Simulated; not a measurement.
# Br4Pt2, r2SCAN: a self-consistent calculation at fixed positions

Program: an electronic-structure code (development build), plane waves with its own PAW datasets. The cell is a known structure type with other elements put in, then strained and with its atoms displaced. It was generated, and needn't be a real material.

## Input

Lengths are in Å, energies in eV and positions fractional. Keys for the starting density, mixing and convergence are left out.

```yaml
crystal:
  lattice:
    - [-0.001686, -0.006682, 5.572807]
    - [5.570759, 0.009853, -0.001694]
    - [2.795427, 5.227597, -2.793522]
  atoms:
    - { symbol: Br, position: [0.113919, 0.095072, 0.227763] }
    - { symbol: Br, position: [0.887094, 0.892958, 0.766291] }
    - { symbol: Br, position: [0.388715, 0.322003, 0.765364] }
    - { symbol: Br, position: [0.628008, 0.660119, 0.231023] }
    - { symbol: Pt, position: [0.255111, 0.996921, 0.000526] }
    - { symbol: Pt, position: [0.752198, 0.005384, 0.993352] }
kpoints:
  mp_grid: { grid: [4, 4, 4], shift: [0.5, 0.5, 0.5] }
magnetization:
  spin_polarized: false
scf:
  occupations: { method: methfessel_paxton, width: 0.051 }
  lower_state_search: "off"
hamiltonian:
  pseudopotentials: { kind: paw }
  xc: r2scan
basis:
  ecutwfc: 500
```

## Result

- Free energy: -36237.7071 eV per cell, -6039.6179 eV per atom (its zero depends on the PAW datasets)
- Energy extrapolated to zero smearing: -36237.7071 eV per cell
- Valence electrons: 64
- k-points at the start of the run: 32
- Spin: not polarised

Electrons near each atom are the smooth valence density's integral over a sphere (radii in Å: Br 1.40, Pt 1.40). The spheres may overlap, only waves up to 11 Å⁻¹ are summed, and the values aren't ionic charges.

| Atom | Electrons |
|---|---|
| Br 1 | 6.78 |
| Br 2 | 6.64 |
| Br 3 | 6.82 |
| Br 4 | 6.62 |
| Pt 5 | 17.88 |
| Pt 6 | 18.00 |

Long-wave Fourier components of the smooth valence density, as its integral over the cell times exp(-iG·r), in electrons:

| h k l | d, Å | Re | Im |
|---|---|---|---|
| 0 0 1 | 5.219 | 32.3 | 0.61 |
| 0 1 1 | 4.922 | 32.5 | 0.62 |
| 1 0 -1 | 4.921 | 0.23 | 0.27 |
| 1 0 0 | 4.911 | 0.01 | 0.37 |
| 0 1 0 | 4.907 | 32.4 | -0.18 |
| 1 -1 -1 | 3.941 | -0.38 | 0.12 |
| 1 1 0 | 3.939 | 0.30 | 0.02 |
| 1 -1 -2 | 3.151 | -11.6 | 1.22 |
| 1 1 1 | 3.145 | -11.9 | -0.39 |
| 1 1 -1 | 3.143 | 12.7 | -0.02 |
| 1 -1 0 | 3.139 | 11.0 | -0.85 |
| 0 1 2 | 2.956 | 19.8 | 0.56 |
| 1 0 -2 | 2.955 | 0.70 | -0.18 |
| 1 0 1 | 2.948 | -0.45 | -0.16 |

This state isn't known to be the ground state.
